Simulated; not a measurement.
# O, PBE: a self-consistent calculation at fixed positions

Program: an electronic-structure code (development build), plane waves with its own PAW datasets. The system is an isolated atom, molecule or cluster in a periodic box.

## Input

Lengths are in Å, energies in eV and positions fractional. Keys for the starting density, mixing and convergence are left out.

```yaml
crystal:
  lattice:
    - [9.495341, 0.0, 0.0]
    - [0.0, 9.336945, 0.0]
    - [0.0, 0.0, 8.543492]
  atoms:
    - { symbol: O, position: [0.457504, 0.034191, 0.66369] }
kpoints:
  mp_grid: { grid: [1, 1, 1], shift: [0.0, 0.0, 0.0] }
magnetization:
  spin_polarized: false
scf:
  occupations: { method: fermi_dirac }
  lower_state_search: "off"
hamiltonian:
  pseudopotentials: { kind: paw }
  xc: pbe
basis:
  ecutwfc: 420
```

## Result

- Free energy: -560.3393 eV per cell, -560.3393 eV per atom (its zero depends on the PAW datasets)
- Energy extrapolated to zero smearing: -560.1483 eV per cell
- Valence electrons: 6
- k-points at the start of the run: 1
- Spin: not polarised

Electrons near each atom are the smooth valence density's integral over a sphere (radii in Å: O 0.95). The spheres may overlap, only waves up to 11 Å⁻¹ are summed, and the values aren't ionic charges.

| Atom | Electrons |
|---|---|
| O 1 | 5.00 |

Long-wave Fourier components of the smooth valence density, as its integral over the cell times exp(-iG·r), in electrons:

| h k l | d, Å | Re | Im |
|---|---|---|---|
| 1 0 0 | 9.495 | -5.56 | -1.52 |
| 0 1 0 | 9.337 | 5.63 | -1.23 |
| 0 0 1 | 8.543 | -2.95 | 4.90 |
| 1 1 0 | 6.657 | -5.53 | -0.29 |
| 1 -1 0 | 6.657 | -4.91 | -2.57 |
| 1 0 1 | 6.351 | 3.98 | -3.79 |
| 1 0 -1 | 6.351 | 1.50 | 5.29 |
| 0 1 1 | 6.303 | -1.77 | 5.20 |
| 0 1 -1 | 6.303 | -3.77 | -3.99 |
| 1 1 1 | 5.251 | 2.96 | -4.38 |
| 1 1 -1 | 5.251 | 2.49 | 4.67 |
| 1 -1 1 | 5.251 | 4.52 | -2.75 |
| 1 -1 -1 | 5.251 | 0.32 | 5.28 |
| 2 0 0 | 4.748 | 4.43 | 2.62 |

This state isn't known to be the ground state.
